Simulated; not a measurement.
# LaHg3, a composed functional: a self-consistent calculation at fixed positions

Program: an electronic-structure code (development build), plane waves with its own PAW datasets. The cell is a known structure type with other elements put in, at an estimated volume, with no exact symmetry. It was generated, and needn't be a real material.

## Input

Lengths are in Å, energies in eV and positions fractional. Keys for the starting density, mixing and convergence are left out.

```yaml
crystal:
  lattice:
    - [4.59277837, 0.0555385, -0.03057289]
    - [0.0555385, 4.58357386, -0.09710904]
    - [-0.03057289, -0.09710904, 4.63655301]
  atoms:
    - { symbol: La, position: [0.939098, 0.983179, 0.96298] }
    - { symbol: Hg, position: [0.049671, 0.446884, 0.543358] }
    - { symbol: Hg, position: [0.472824, 0.972756, 0.437781] }
    - { symbol: Hg, position: [0.588997, 0.528506, 0.867846] }
kpoints:
  mp_grid: { grid: [4, 4, 4], shift: [0.5, 0.0, 0.0] }
magnetization:
  spin_polarized: false
scf:
  occupations: { method: fermi_dirac }
  lower_state_search: "off"
hamiltonian:
  pseudopotentials: { kind: paw }
  xc: { exchange: rpw86, correlation: vwn5 }
basis:
  ecutwfc: 420
```

## Result

- Free energy: -48341.2409 eV per cell, -12085.3102 eV per atom (its zero depends on the PAW datasets)
- Energy extrapolated to zero smearing: -48341.1867 eV per cell
- Valence electrons: 71
- k-points at the start of the run: 32
- Spin: not polarised

Electrons near each atom are the smooth valence density's integral over a sphere (radii in Å: La 1.40, Hg 1.40). The spheres may overlap, only waves up to 11 Å⁻¹ are summed, and the values aren't ionic charges.

| Atom | Electrons |
|---|---|
| La 1 | 8.41 |
| Hg 2 | 18.81 |
| Hg 3 | 18.74 |
| Hg 4 | 18.89 |

Long-wave Fourier components of the smooth valence density, as its integral over the cell times exp(-iG·r), in electrons:

| h k l | d, Å | Re | Im |
|---|---|---|---|
| 0 0 1 | 4.633 | -13.0 | 11.7 |
| 1 0 0 | 4.591 | -7.93 | 3.46 |
| 0 1 0 | 4.580 | -8.43 | 1.07 |
| 0 1 -1 | 3.327 | -4.64 | 21.6 |
| 1 0 -1 | 3.282 | 1.84 | 11.4 |
| 1 1 0 | 3.282 | -12.1 | -11.7 |
| 1 0 1 | 3.241 | -9.00 | 13.6 |
| 1 -1 0 | 3.204 | -7.19 | 4.29 |
| 0 1 1 | 3.191 | -4.34 | -12.7 |
| 1 1 -1 | 2.729 | 25.7 | -7.87 |
| 1 -1 1 | 2.661 | 30.0 | 1.73 |
| 1 1 1 | 2.630 | 32.3 | 7.66 |
| 1 -1 -1 | 2.611 | 27.3 | -18.3 |
| 0 0 2 | 2.317 | 16.2 | 12.4 |

This state isn't known to be the ground state.
